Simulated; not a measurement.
# Cl6PrRb2, r2SCAN: a self-consistent calculation at fixed positions

Program: an electronic-structure code (development build), plane waves with its own PAW datasets. The cell is a known structure type with other elements put in, then strained and with its atoms displaced. It was generated, and needn't be a real material.

## Input

Lengths are in Å, energies in eV and positions fractional. Keys for the starting density, mixing and convergence are left out.

```yaml
crystal:
  lattice:
    - [7.385216, 0.03384, 0.013848]
    - [-3.663302, 6.350849, 0.0605]
    - [0.011227, 0.06312, 5.939337]
  atoms:
    - { symbol: Cl, position: [0.158632, 0.825635, 0.251142] }
    - { symbol: Cl, position: [0.175207, 0.342936, 0.249051] }
    - { symbol: Cl, position: [0.672413, 0.846961, 0.242911] }
    - { symbol: Cl, position: [0.847585, 0.182869, 0.765682] }
    - { symbol: Cl, position: [0.341684, 0.162698, 0.754153] }
    - { symbol: Cl, position: [0.825318, 0.658152, 0.747244] }
    - { symbol: Pr, position: [0.998049, 0.005109, 0.004248] }
    - { symbol: Rb, position: [0.657694, 0.33679, 0.25318] }
    - { symbol: Rb, position: [0.340616, 0.664719, 0.750058] }
kpoints:
  mp_grid: { grid: [3, 3, 3], shift: [0.5, 0.0, 0.0] }
magnetization:
  spin_polarized: false
scf:
  occupations: { method: fermi_dirac }
  lower_state_search: standard
hamiltonian:
  pseudopotentials: { kind: paw }
  xc: r2scan
basis:
  ecutwfc: 500
```

## Result

- Free energy: -20025.0825 eV per cell, -2225.0092 eV per atom (its zero depends on the PAW datasets)
- Energy extrapolated to zero smearing: -20025.0003 eV per cell
- Valence electrons: 73
- k-points at the start of the run: 14
- Spin: not polarised

Electrons near each atom are the smooth valence density's integral over a sphere (radii in Å: Cl 1.28, Pr 1.40, Rb 1.40). The spheres may overlap, only waves up to 11 Å⁻¹ are summed, and the values aren't ionic charges.

| Atom | Electrons |
|---|---|
| Cl 1 | 6.22 |
| Cl 2 | 6.22 |
| Cl 3 | 6.25 |
| Cl 4 | 6.24 |
| Cl 5 | 6.22 |
| Cl 6 | 6.20 |
| Pr 7 | 10.43 |
| Rb 8 | 7.43 |
| Rb 9 | 7.43 |

Long-wave Fourier components of the smooth valence density, as its integral over the cell times exp(-iG·r), in electrons:

| h k l | d, Å | Re | Im |
|---|---|---|---|
| 1 0 0 | 6.414 | 8.66 | 0.19 |
| 0 1 0 | 6.367 | 8.09 | -0.61 |
| 1 -1 0 | 6.363 | 9.25 | 0.22 |
| 0 0 1 | 5.938 | 10.7 | -0.27 |
| 0 1 1 | 4.389 | 7.66 | -1.36 |
| 1 0 1 | 4.388 | 9.43 | 0.02 |
| 1 -1 -1 | 4.358 | 9.40 | 1.60 |
| 1 0 -1 | 4.328 | 7.07 | 0.85 |
| 1 -1 1 | 4.325 | 6.65 | 0.68 |
| 0 1 -1 | 4.297 | 9.49 | -0.02 |
| 1 1 0 | 3.695 | 8.38 | 0.18 |
| 2 -1 0 | 3.692 | 8.39 | 1.23 |
| 1 -2 0 | 3.665 | 8.27 | 0.51 |
| 2 0 0 | 3.207 | -8.86 | 0.59 |

This state isn't known to be the ground state.
